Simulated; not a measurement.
# NaBeP3, r2SCAN: a self-consistent calculation at fixed positions

Program: an electronic-structure code (development build), plane waves with its own PAW datasets. The cell is disordered. It was generated, and needn't be a real material.

## Input

Lengths are in Å, energies in eV and positions fractional. Keys for the starting density, mixing and convergence are left out.

```yaml
crystal:
  lattice:
    - [4.103581, -0.454475, 0.838732]
    - [0.981437, 3.951119, 0.433672]
    - [0.53684, -0.441915, 3.748392]
  atoms:
    - { symbol: Na, position: [0.557075, 0.536741, 0.76101] }
    - { symbol: Be, position: [0.173617, 0.493362, 0.407757] }
    - { symbol: P, position: [0.0764, 0.006541, 0.497696] }
    - { symbol: P, position: [0.018934, 0.271838, 0.009453] }
    - { symbol: P, position: [0.841537, 0.799109, 0.145651] }
kpoints:
  mp_grid: { grid: [5, 5, 5], shift: [0.0, 0.0, 0.0] }
magnetization:
  spin_polarized: false
scf:
  occupations: { method: tetrahedron }
  lower_state_search: "off"
hamiltonian:
  pseudopotentials: { kind: paw }
  xc: r2scan
basis:
  ecutwfc: 500
```

## Result

- Free energy: -3854.8699 eV per cell, -770.9740 eV per atom (its zero depends on the PAW datasets)
- Valence electrons: 26
- k-points at the start of the run: 63
- Spin: not polarised

Electrons near each atom are the smooth valence density's integral over a sphere (radii in Å: Na 1.40, Be 1.31, P 1.39). The spheres may overlap, only waves up to 11 Å⁻¹ are summed, and the values aren't ionic charges.

| Atom | Electrons |
|---|---|
| Na 1 | 8.87 |
| Be 2 | 2.67 |
| P 3 | 5.42 |
| P 4 | 5.60 |
| P 5 | 5.29 |

Long-wave Fourier components of the smooth valence density, as its integral over the cell times exp(-iG·r), in electrons:

| h k l | d, Å | Re | Im |
|---|---|---|---|
| 0 1 0 | 4.046 | -4.94 | 1.43 |
| 1 0 0 | 3.909 | 0.26 | 2.44 |
| 0 0 1 | 3.576 | 1.23 | 4.52 |
| 1 0 1 | 3.258 | -1.22 | -5.15 |
| 1 1 0 | 3.050 | 5.12 | -4.48 |
| 0 1 -1 | 2.717 | -0.98 | 5.84 |
| 1 1 1 | 2.672 | 2.89 | 5.52 |
| 0 1 1 | 2.643 | -1.88 | -6.62 |
| 1 -1 0 | 2.620 | 8.28 | -0.05 |
| 1 -1 1 | 2.422 | 0.95 | 6.27 |
| 1 0 -1 | 2.276 | 1.47 | 6.77 |
| 1 1 -1 | 2.080 | -3.60 | -5.09 |
| 2 0 1 | 2.036 | 4.04 | 4.37 |
| 0 2 0 | 2.023 | 4.40 | -2.11 |

This state isn't known to be the ground state.
